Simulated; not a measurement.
# F3KCa, PBE: a self-consistent calculation at fixed positions

Program: an electronic-structure code (development build), plane waves with its own PAW datasets. The cell is a known structure type with other elements put in, at an estimated volume. It was generated, and needn't be a real material.

## Input

Lengths are in Å, energies in eV and positions fractional. Keys for the starting density, mixing and convergence are left out.

```yaml
crystal:
  lattice:
    - [4.329793, 0.0, 0.0]
    - [0.0, 4.329793, 0.0]
    - [0.0, 0.0, 4.329793]
  atoms:
    - { symbol: F, position: [0.0, 0.5, 0.5] }
    - { symbol: F, position: [0.5, 0.0, 0.5] }
    - { symbol: F, position: [0.5, 0.5, 0.0] }
    - { symbol: K, position: [0.0, 0.0, 0.0] }
    - { symbol: Ca, position: [0.5, 0.5, 0.5] }
kpoints:
  mp_grid: { grid: [4, 4, 4], shift: [0.0, 0.0, 0.0] }
magnetization:
  spin_polarized: false
scf:
  occupations: { method: methfessel_paxton, width: 0.0535 }
  lower_state_search: "off"
hamiltonian:
  pseudopotentials: { kind: paw }
  xc: pbe
basis:
  ecutwfc: 420
```

## Result

- Free energy: -5788.4367 eV per cell, -1157.6873 eV per atom (its zero depends on the PAW datasets)
- Energy extrapolated to zero smearing: -5788.4367 eV per cell
- Valence electrons: 40
- k-points at the start of the run: 10
- Spin: not polarised

Electrons near each atom are the smooth valence density's integral over a sphere (radii in Å: F 0.96, K 1.40, Ca 1.40). The spheres may overlap, only waves up to 11 Å⁻¹ are summed, and the values aren't ionic charges.

| Atom | Electrons |
|---|---|
| F 1 | 6.73 |
| F 2 | 6.73 |
| F 3 | 6.73 |
| K 4 | 7.80 |
| Ca 5 | 8.91 |

Long-wave Fourier components of the smooth valence density, as its integral over the cell times exp(-iG·r), in electrons:

| h k l | d, Å | Re | Im |
|---|---|---|---|
| 0 0 1 | 4.330 | -7.10 | 0.00 |
| 0 1 0 | 4.330 | -7.10 | 0.00 |
| 1 0 0 | 4.330 | -7.10 | 0.00 |
| 0 1 1 | 3.062 | 5.30 | 0.00 |
| 0 1 -1 | 3.062 | 5.30 | 0.00 |
| 1 0 1 | 3.062 | 5.30 | 0.00 |
| 1 0 -1 | 3.062 | 5.30 | 0.00 |
| 1 1 0 | 3.062 | 5.30 | 0.00 |
| 1 -1 0 | 3.062 | 5.30 | 0.00 |
| 1 1 1 | 2.500 | 14.2 | 0.00 |
| 1 1 -1 | 2.500 | 14.2 | 0.00 |
| 1 -1 1 | 2.500 | 14.2 | 0.00 |
| 1 -1 -1 | 2.500 | 14.2 | 0.00 |
| 0 0 2 | 2.165 | 20.5 | 0.00 |

This state isn't known to be the ground state.
